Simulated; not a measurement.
# Au2I6Cs2, r2SCAN: a self-consistent calculation at fixed positions

Program: an electronic-structure code (development build), plane waves with its own PAW datasets. The cell is strained, with displaced atoms. It was generated, and needn't be a real material.

## Input

Lengths are in Å, energies in eV and positions fractional. Keys for the starting density, mixing and convergence are left out.

```yaml
crystal:
  lattice:
    - [0.023437, 8.200661, 0.01983]
    - [8.167914, 0.023437, 0.011845]
    - [4.087031, 4.097577, -5.91958]
  atoms:
    - { symbol: Au, position: [0.003401, 0.979293, 0.998507] }
    - { symbol: Au, position: [0.502816, 0.491904, 0.024061] }
    - { symbol: I, position: [0.216371, 0.225945, 0.024191] }
    - { symbol: I, position: [0.228923, 0.764848, 0.017866] }
    - { symbol: I, position: [0.756392, 0.731529, 0.023917] }
    - { symbol: I, position: [0.77366, 0.222353, 0.953199] }
    - { symbol: I, position: [0.720603, 0.707005, 0.588304] }
    - { symbol: I, position: [0.29806, 0.307641, 0.386437] }
    - { symbol: Cs, position: [0.735796, 0.252159, 0.500823] }
    - { symbol: Cs, position: [0.232853, 0.726125, 0.53608] }
kpoints:
  mp_grid: { grid: [3, 3, 3], shift: [0.0, 0.5, 0.0] }
magnetization:
  spin_polarized: false
scf:
  occupations: { method: methfessel_paxton, width: 0.2756 }
  lower_state_search: "off"
hamiltonian:
  pseudopotentials: { kind: paw }
  xc: r2scan
basis:
  ecutwfc: 500
```

## Result

- Free energy: -82873.1467 eV per cell, -8287.3147 eV per atom (its zero depends on the PAW datasets)
- Energy extrapolated to zero smearing: -82873.1527 eV per cell
- Valence electrons: 158
- k-points at the start of the run: 14
- Spin: not polarised

Electrons near each atom are the smooth valence density's integral over a sphere (radii in Å: Au 1.40, I 1.40, Cs 1.40). The spheres may overlap, only waves up to 11 Å⁻¹ are summed, and the values aren't ionic charges.

| Atom | Electrons |
|---|---|
| Au 1 | 17.84 |
| Au 2 | 18.30 |
| I 3 | 15.07 |
| I 4 | 15.14 |
| I 5 | 15.10 |
| I 6 | 15.09 |
| I 7 | 15.17 |
| I 8 | 15.55 |
| Cs 9 | 6.67 |
| Cs 10 | 6.67 |

Long-wave Fourier components of the smooth valence density, as the integral over the cell of the density times exp(-iG·r), in electrons:

| h k l | d, Å | Re | Im |
|---|---|---|---|
| 1 0 0 | 6.762 | 0.88 | 0.69 |
| 0 1 0 | 6.738 | -6.10 | 1.91 |
| 1 0 1 | 6.732 | -8.01 | 1.94 |
| 0 1 1 | 6.720 | 0.48 | 4.99 |
| 0 0 1 | 5.935 | 54.0 | -4.50 |
| 1 1 1 | 5.804 | 48.5 | 0.15 |
| 1 -1 0 | 5.771 | 49.8 | -4.39 |
| 1 1 0 | 4.161 | 17.8 | 1.26 |
| 1 -1 -1 | 4.140 | 19.5 | 7.96 |
| 1 1 2 | 4.138 | 16.3 | 3.36 |
| 1 -1 1 | 4.135 | 17.9 | -13.3 |
| 2 0 1 | 4.100 | 13.4 | -5.71 |
| 0 2 1 | 4.084 | 15.8 | -3.75 |
| 1 0 -1 | 3.571 | 27.4 | -4.98 |

This state isn't known to be the ground state.
